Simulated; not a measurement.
# Ag4La4O4S4, r2SCAN: a self-consistent calculation at fixed positions

Program: an electronic-structure code (development build), plane waves with its own PAW datasets. The cell is a crystal's, with a point defect. It was generated, and needn't be a real material. It carries a charge of -1 e.

## Input

Lengths are in Å, energies in eV and positions fractional. Keys for the starting density, mixing and convergence are left out.

```yaml
crystal:
  lattice:
    - [8.323117, 0.087448, 0.018234]
    - [0.043724, 4.113145, -0.034401]
    - [4.181906, -0.033055, 9.274579]
  atoms:
    - { symbol: Ag, position: [0.113656, 0.250529, 0.500394] }
    - { symbol: Ag, position: [0.613204, 0.246262, 0.512595] }
    - { symbol: La, position: [0.38409, 0.776742, 0.498612] }
    - { symbol: Ag, position: [0.861109, 0.751511, 0.505176] }
    - { symbol: O, position: [0.372764, 0.254921, 0.00056] }
    - { symbol: O, position: [0.859076, 0.253527, 0.014343] }
    - { symbol: O, position: [0.131253, 0.733095, 0.993638] }
    - { symbol: O, position: [0.622467, 0.746987, 0.003781] }
    - { symbol: S, position: [0.275022, 0.22806, 0.712427] }
    - { symbol: S, position: [0.805704, 0.228903, 0.683038] }
    - { symbol: S, position: [0.200862, 0.782311, 0.308069] }
    - { symbol: S, position: [0.744159, 0.787347, 0.305349] }
    - { symbol: La, position: [0.053254, 0.261942, 0.145647] }
    - { symbol: La, position: [0.562328, 0.24139, 0.132762] }
    - { symbol: La, position: [0.435748, 0.76247, 0.870351] }
    - { symbol: Ag, position: [0.953414, 0.727052, 0.865188] }
kpoints:
  mp_grid: { grid: [3, 5, 2], shift: [0.0, 0.0, 0.0] }
magnetization:
  spin_polarized: true
scf:
  occupations: { method: gaussian, width: 0.0137 }
hamiltonian:
  pseudopotentials: { kind: paw }
  xc: r2scan
total_charge: -1
basis:
  ecutwfc: 500
```

## Result

- Free energy: -61378.2373 eV per cell, -3836.1398 eV per atom (its zero depends on the PAW datasets)
- Energy extrapolated to zero smearing: -61378.2370 eV per cell
- Valence electrons: 169
- k-points at the start of the run: 16
- Spin: collinear
- Total spin moment of the cell: about 0.2 μB

Electrons near each atom are the smooth valence density's integral over a sphere (radii in Å: Ag 1.40, La 1.40, O 0.95, S 1.32). The spheres may overlap, only waves up to 11 Å⁻¹ are summed, and the values aren't ionic charges. The spin moments are the program's own, from other spheres that don't overlap.

| Atom | Electrons | Spin moment, μB |
|---|---|---|
| Ag 1 | 18.15 | 0.01 |
| Ag 2 | 18.17 | 0.01 |
| La 3 | 8.39 | 0.03 |
| Ag 4 | 18.12 | 0.00 |
| O 5 | 5.72 | 0.00 |
| O 6 | 5.63 | 0.00 |
| O 7 | 5.67 | 0.00 |
| O 8 | 5.67 | 0.00 |
| S 9 | 5.37 | 0.02 |
| S 10 | 5.29 | 0.00 |
| S 11 | 5.38 | 0.01 |
| S 12 | 5.38 | 0.01 |
| La 13 | 8.17 | 0.00 |
| La 14 | 8.31 | 0.00 |
| La 15 | 8.27 | 0.00 |
| Ag 16 | 17.83 | 0.00 |

Long-wave Fourier components of the smooth valence density, as the integral over the cell of the density times exp(-iG·r), in electrons:

| h k l | d, Å | Re | Im |
|---|---|---|---|
| 0 0 1 | 9.264 | -16.5 | 7.43 |
| 1 0 1 | 7.604 | -2.08 | -1.66 |
| 1 0 0 | 7.578 | 15.2 | 9.63 |
| 1 0 2 | 4.971 | 4.00 | 18.0 |
| 1 0 -1 | 4.949 | 0.19 | -11.8 |
| 0 0 2 | 4.632 | 58.0 | 5.25 |
| 2 0 1 | 4.161 | -2.52 | 17.7 |
| 0 1 0 | 4.112 | 1.54 | -0.35 |
| 2 0 2 | 3.802 | -8.01 | -2.54 |
| 2 0 0 | 3.789 | 12.2 | -3.08 |
| 0 1 -1 | 3.782 | 5.32 | 16.8 |
| 0 1 1 | 3.735 | -13.8 | 13.4 |
| 1 1 0 | 3.655 | -12.9 | 14.0 |
| 1 1 1 | 3.636 | -1.18 | -2.24 |

This state isn't known to be the ground state.
